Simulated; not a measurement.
# AuAgCs2Br6, r2SCAN: a self-consistent calculation at fixed positions

Program: an electronic-structure code (development build), plane waves with its own PAW datasets. The cell is a known structure type with other elements put in, then strained and with its atoms displaced. It was generated, and needn't be a real material.

## Input

Lengths are in Å, energies in eV and positions fractional. Keys for the starting density, mixing and convergence are left out.

```yaml
crystal:
  lattice:
    - [0.004423, 7.672742, -0.023874]
    - [7.651314, 0.004423, 0.004346]
    - [3.824627, 3.856391, -5.723886]
  atoms:
    - { symbol: Au, position: [0.999267, 0.996894, 0.002698] }
    - { symbol: Ag, position: [0.494342, 0.485318, 0.004943] }
    - { symbol: Cs, position: [0.738458, 0.244586, 0.519935] }
    - { symbol: Cs, position: [0.270463, 0.745305, 0.488369] }
    - { symbol: Br, position: [0.287754, 0.271675, 0.432125] }
    - { symbol: Br, position: [0.71763, 0.704233, 0.573389] }
    - { symbol: Br, position: [0.216827, 0.228848, 0.999242] }
    - { symbol: Br, position: [0.226305, 0.771217, 0.997075] }
    - { symbol: Br, position: [0.777067, 0.766696, 0.002487] }
    - { symbol: Br, position: [0.777033, 0.217623, 0.003417] }
kpoints:
  mp_grid: { grid: [3, 3, 3], shift: [0.5, 0.0, 0.0] }
magnetization:
  spin_polarized: false
scf:
  occupations: { method: fermi_dirac }
  lower_state_search: "off"
hamiltonian:
  pseudopotentials: { kind: paw }
  xc: r2scan
basis:
  ecutwfc: 500
```

## Result

- Free energy: -48907.1791 eV per cell, -4890.7179 eV per atom (its zero depends on the PAW datasets)
- Energy extrapolated to zero smearing: -48907.1777 eV per cell
- Valence electrons: 98
- k-points at the start of the run: 14
- Spin: not polarised

Electrons near each atom are the smooth valence density's integral over a sphere (radii in Å: Au 1.40, Ag 1.40, Cs 1.40, Br 1.40). The spheres may overlap, only waves up to 11 Å⁻¹ are summed, and the values aren't ionic charges.

| Atom | Electrons |
|---|---|
| Au 1 | 17.97 |
| Ag 2 | 18.05 |
| Cs 3 | 6.67 |
| Cs 4 | 6.67 |
| Br 5 | 6.15 |
| Br 6 | 6.14 |
| Br 7 | 6.15 |
| Br 8 | 6.13 |
| Br 9 | 6.12 |
| Br 10 | 6.16 |

Long-wave Fourier components of the smooth valence density, as its integral over the cell times exp(-iG·r), in electrons:

| h k l | d, Å | Re | Im |
|---|---|---|---|
| 1 0 1 | 6.389 | 1.47 | -0.19 |
| 0 1 0 | 6.361 | 0.64 | -1.33 |
| 0 1 1 | 6.354 | 1.53 | -1.06 |
| 1 0 0 | 6.352 | -0.20 | -0.42 |
| 0 0 1 | 5.714 | 32.3 | -0.37 |
| 1 1 1 | 5.421 | 31.6 | 2.40 |
| 1 -1 0 | 5.415 | 31.7 | -0.93 |
| 1 -1 1 | 3.941 | 30.5 | -1.31 |
| 1 1 2 | 3.940 | 30.5 | 0.20 |
| 1 1 0 | 3.926 | 30.2 | 1.73 |
| 1 -1 -1 | 3.920 | 30.2 | 0.37 |
| 2 0 1 | 3.836 | 30.1 | -0.74 |
| 0 2 1 | 3.826 | 29.4 | 3.25 |
| 1 0 2 | 3.421 | 7.22 | -0.31 |

This state isn't known to be the ground state.
